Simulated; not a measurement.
# KOs2AsS4, LDA: a self-consistent calculation at fixed positions

Program: an electronic-structure code (development build), plane waves with its own PAW datasets. The cell is a known structure type with other elements put in, at an estimated volume. It was generated, and needn't be a real material.

## Input

Lengths are in Å, energies in eV and positions fractional. Keys for the starting density, mixing and convergence are left out.

```yaml
crystal:
  lattice:
    - [-3.282738, 3.282738, 4.034491]
    - [3.282738, -3.282738, 4.034491]
    - [3.282738, 3.282738, -4.034491]
  atoms:
    - { symbol: K, position: [0.5, 0.5, 0.0] }
    - { symbol: Os, position: [0.75, 0.25, 0.5] }
    - { symbol: Os, position: [0.25, 0.75, 0.5] }
    - { symbol: As, position: [0.0, 0.0, 0.0] }
    - { symbol: S, position: [0.32111, 0.32111, 0.36262] }
    - { symbol: S, position: [0.67889, 0.04151, 0.0] }
    - { symbol: S, position: [0.95849, 0.95849, 0.63738] }
    - { symbol: S, position: [0.04151, 0.67889, 0.0] }
kpoints:
  mp_grid: { grid: [4, 4, 4], shift: [0.0, 0.0, 0.0] }
magnetization:
  spin_polarized: false
scf:
  occupations: { method: fermi_dirac }
  lower_state_search: "off"
hamiltonian:
  pseudopotentials: { kind: paw }
  xc: lda
basis:
  ecutwfc: 420
```

## Result

- Free energy: -31978.8766 eV per cell, -3997.3596 eV per atom (its zero depends on the PAW datasets)
- Energy extrapolated to zero smearing: -31978.7457 eV per cell
- Valence electrons: 80
- k-points at the start of the run: 13
- Spin: not polarised

Electrons near each atom are the smooth valence density's integral over a sphere (radii in Å: K 1.40, Os 1.40, As 1.40, S 1.32). The spheres may overlap, only waves up to 11 Å⁻¹ are summed, and the values aren't ionic charges.

| Atom | Electrons |
|---|---|
| K 1 | 7.85 |
| Os 2 | 14.48 |
| Os 3 | 14.48 |
| As 4 | 15.45 |
| S 5 | 5.54 |
| S 6 | 5.54 |
| S 7 | 5.54 |
| S 8 | 5.54 |

Long-wave Fourier components of the smooth valence density, as its integral over the cell times exp(-iG·r), in electrons:

| h k l | d, Å | Re | Im |
|---|---|---|---|
| 1 0 -1 | 5.093 | 10.3 | 0.00 |
| 0 1 0 | 5.093 | 10.3 | 0.00 |
| 0 1 -1 | 5.093 | 10.3 | 0.00 |
| 1 0 0 | 5.093 | 10.3 | 0.00 |
| 0 0 1 | 4.643 | -3.00 | 0.00 |
| 1 -1 0 | 4.643 | -3.00 | 0.00 |
| 1 1 -1 | 4.035 | -7.68 | 0.00 |
| 1 -1 1 | 3.283 | 28.1 | 0.00 |
| 1 -1 -1 | 3.283 | 28.1 | 0.00 |
| 0 2 -1 | 3.045 | 33.0 | -8.53 |
| 1 1 0 | 3.045 | 33.0 | 8.53 |
| 1 1 -2 | 3.045 | 33.0 | 8.53 |
| 2 0 -1 | 3.045 | 33.0 | -8.53 |
| 0 1 1 | 2.759 | 3.27 | 4.72 |

This state isn't known to be the ground state.
